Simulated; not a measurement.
# Sc2F6EuMo, PBE: a self-consistent calculation at fixed positions

Program: an electronic-structure code (development build), plane waves with its own PAW datasets. The cell is a known structure type with other elements put in, at an estimated volume. It was generated, and needn't be a real material.

## Input

Lengths are in Å, energies in eV and positions fractional. Keys for the starting density, mixing and convergence are left out.

```yaml
crystal:
  lattice:
    - [0.0, 4.225807, 4.225807]
    - [4.225807, 0.0, 4.225807]
    - [4.225807, 4.225807, 0.0]
  atoms:
    - { symbol: Sc, position: [0.25, 0.25, 0.25] }
    - { symbol: Sc, position: [0.75, 0.75, 0.75] }
    - { symbol: F, position: [0.765, 0.235, 0.235] }
    - { symbol: F, position: [0.235, 0.765, 0.235] }
    - { symbol: F, position: [0.235, 0.765, 0.765] }
    - { symbol: F, position: [0.765, 0.235, 0.765] }
    - { symbol: F, position: [0.235, 0.235, 0.765] }
    - { symbol: F, position: [0.765, 0.765, 0.235] }
    - { symbol: Eu, position: [0.5, 0.5, 0.5] }
    - { symbol: Mo, position: [0.0, 0.0, 0.0] }
kpoints:
  mp_grid: { grid: [4, 4, 4], shift: [0.0, 0.0, 0.0] }
magnetization:
  spin_polarized: false
scf:
  occupations: { method: fermi_dirac }
  lower_state_search: "off"
hamiltonian:
  pseudopotentials: { kind: paw }
  xc: pbe
basis:
  ecutwfc: 420
```

## Result

- Free energy: -22837.2172 eV per cell, -2283.7217 eV per atom (its zero depends on the PAW datasets)
- Energy extrapolated to zero smearing: -22836.6378 eV per cell
- Valence electrons: 95
- k-points at the start of the run: 8
- Spin: not polarised

Electrons near each atom are the smooth valence density's integral over a sphere (radii in Å: Sc 1.40, F 0.96, Eu 1.40, Mo 1.40). The spheres may overlap, only waves up to 11 Å⁻¹ are summed, and the values aren't ionic charges.

| Atom | Electrons |
|---|---|
| Sc 1 | 9.32 |
| Sc 2 | 9.32 |
| F 3 | 6.75 |
| F 4 | 6.75 |
| F 5 | 6.75 |
| F 6 | 6.75 |
| F 7 | 6.75 |
| F 8 | 6.75 |
| Eu 9 | 15.04 |
| Mo 10 | 13.38 |

Long-wave Fourier components of the smooth valence density, as its integral over the cell times exp(-iG·r), in electrons:

| h k l | d, Å | Re | Im |
|---|---|---|---|
| 0 0 1 | 4.880 | 1.22 | 0.00 |
| 0 1 0 | 4.880 | 1.22 | 0.00 |
| 1 0 0 | 4.880 | 1.22 | 0.00 |
| 1 1 1 | 4.880 | 1.22 | 0.00 |
| 0 1 1 | 4.226 | 19.1 | 0.00 |
| 1 0 1 | 4.226 | 19.1 | 0.00 |
| 1 1 0 | 4.226 | 19.1 | 0.00 |
| 0 1 -1 | 2.988 | 19.5 | 0.00 |
| 1 0 -1 | 2.988 | 19.5 | 0.00 |
| 1 1 2 | 2.988 | 19.5 | 0.00 |
| 1 2 1 | 2.988 | 19.5 | 0.00 |
| 1 -1 0 | 2.988 | 19.5 | 0.00 |
| 2 1 1 | 2.988 | 19.5 | 0.00 |
| 0 1 2 | 2.548 | -2.69 | 0.00 |

This state isn't known to be the ground state.
